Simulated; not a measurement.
# Hg2U, PBE0: a self-consistent calculation at fixed positions

Program: an electronic-structure code (development build), plane waves with its own PAW datasets. The cell matches entry 1523638 of the Crystallography Open Database, at 1.028 times its volume per atom.

## Input

Lengths are in Å, energies in eV and positions fractional. Keys for the starting density, mixing and convergence are left out.

```yaml
crystal:
  lattice:
    - [2.510873, 4.348957, 0.0]
    - [-2.510873, 4.348957, 0.0]
    - [0.0, 0.0, 3.247584]
  atoms:
    - { symbol: Hg, position: [0.3333, 0.3334, 0.5] }
    - { symbol: Hg, position: [0.6666, 0.6667, 0.5] }
    - { symbol: U, position: [0.0, 0.0, 0.0], spin: 2.0 }
kpoints:
  mp_grid: { grid: [4, 4, 6], shift: [0, 0, 0] }
magnetization:
  spin_polarized: true
scf:
  occupations: { method: methfessel_paxton, width: 0.1336 }
hamiltonian:
  pseudopotentials: { kind: paw }
  xc: pbe0
basis:
  ecutwfc: 420
```

## Result

- Free energy: -41714.3052 eV per cell, -13904.7684 eV per atom (its zero depends on the PAW datasets)
- Energy extrapolated to zero smearing: -41714.3053 eV per cell
- Valence electrons: 54
- k-points at the start of the run: 28
- Spin: collinear
- Total spin moment of the cell: about 3.3 μB

Electrons near each atom are the smooth valence density's integral over a sphere (radii in Å: Hg 1.40, U 1.40). The spheres may overlap, only waves up to 11 Å⁻¹ are summed, and the values aren't ionic charges. The spin moments are the program's own, from other spheres that don't overlap.

| Atom | Electrons | Spin moment, μB |
|---|---|---|
| Hg 1 | 18.71 | -0.01 |
| Hg 2 | 18.71 | -0.01 |
| U 3 | 10.92 | 2.93 |

Long-wave Fourier components of the smooth valence density, as the integral over the cell of the density times exp(-iG·r), in electrons:

| h k l | d, Å | Re | Im |
|---|---|---|---|
| 0 1 0 | 4.349 | -7.09 | 0.00 |
| 1 0 0 | 4.349 | -7.09 | 0.00 |
| 1 1 0 | 4.349 | -7.09 | 0.00 |
| 0 0 1 | 3.248 | -20.5 | 0.00 |
| 0 1 1 | 2.602 | 15.1 | 0.00 |
| 0 1 -1 | 2.602 | 15.1 | 0.00 |
| 1 0 1 | 2.602 | 15.1 | 0.00 |
| 1 0 -1 | 2.602 | 15.1 | 0.00 |
| 1 1 1 | 2.602 | 15.1 | 0.00 |
| 1 1 -1 | 2.602 | 15.1 | 0.00 |
| 1 -1 0 | 2.511 | 25.0 | 0.01 |
| 1 2 0 | 2.511 | 25.0 | -0.01 |
| 2 1 0 | 2.511 | 25.0 | 0.01 |
| 0 2 0 | 2.175 | -5.85 | 0.01 |

This state isn't known to be the ground state. An open f shell has many self-consistent states, and a run often ends in a higher one.
